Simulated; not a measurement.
# InOs3, HSE06: a self-consistent calculation at fixed positions

Program: an electronic-structure code (development build), plane waves with its own PAW datasets. The cell is a known structure type with other elements put in, at an estimated volume. It was generated, and needn't be a real material.

## Input

Lengths are in Å, energies in eV and positions fractional. Keys for the starting density, mixing and convergence are left out.

```yaml
crystal:
  lattice:
    - [3.976927, 0.0, 0.0]
    - [0.0, 3.976927, 0.0]
    - [0.0, 0.0, 3.976927]
  atoms:
    - { symbol: In, position: [0.0, 0.0, 0.0] }
    - { symbol: Os, position: [0.0, 0.5, 0.5] }
    - { symbol: Os, position: [0.5, 0.0, 0.5] }
    - { symbol: Os, position: [0.5, 0.5, 0.0] }
kpoints:
  mp_grid: { grid: [3, 3, 3], shift: [0, 0, 0] }
magnetization:
  spin_polarized: false
scf:
  occupations: { method: fermi_dirac }
hamiltonian:
  pseudopotentials: { kind: paw }
  xc: hse06
basis:
  ecutwfc: 420
```

## Result

The hybrid ran on the mesh above. Its free energy and density were then corrected to a 5×5×5 mesh, by adding the change that a PBE run showed between the two meshes.

- Free energy: -39755.8650 eV per cell, -9938.9663 eV per atom (its zero depends on the PAW datasets)
- Valence electrons: 61
- k-points at the start of the run: 4
- Spin: not polarised

Electrons near each atom are the smooth valence density's integral over a sphere (radii in Å: In 1.40, Os 1.40). The spheres may overlap, only waves up to 11 Å⁻¹ are summed, and the values aren't ionic charges.

| Atom | Electrons |
|---|---|
| In 1 | 11.88 |
| Os 2 | 14.89 |
| Os 3 | 14.89 |
| Os 4 | 14.89 |

Long-wave Fourier components of the smooth valence density, as its integral over the cell times exp(-iG·r), in electrons:

| h k l | d, Å | Re | Im |
|---|---|---|---|
| 0 0 1 | 3.977 | -2.14 | 0.00 |
| 0 1 0 | 3.977 | -2.14 | 0.00 |
| 1 0 0 | 3.977 | -2.14 | 0.00 |
| 0 1 1 | 2.812 | -1.33 | 0.00 |
| 0 1 -1 | 2.812 | -1.33 | 0.00 |
| 1 0 1 | 2.812 | -1.33 | 0.00 |
| 1 0 -1 | 2.812 | -1.33 | 0.00 |
| 1 1 0 | 2.812 | -1.33 | 0.00 |
| 1 -1 0 | 2.812 | -1.33 | 0.00 |
| 1 1 1 | 2.296 | 24.9 | 0.00 |
| 1 1 -1 | 2.296 | 24.9 | 0.00 |
| 1 -1 1 | 2.296 | 24.9 | 0.00 |
| 1 -1 -1 | 2.296 | 24.9 | 0.00 |
| 0 0 2 | 1.988 | 19.7 | 0.00 |

This state isn't known to be the ground state.
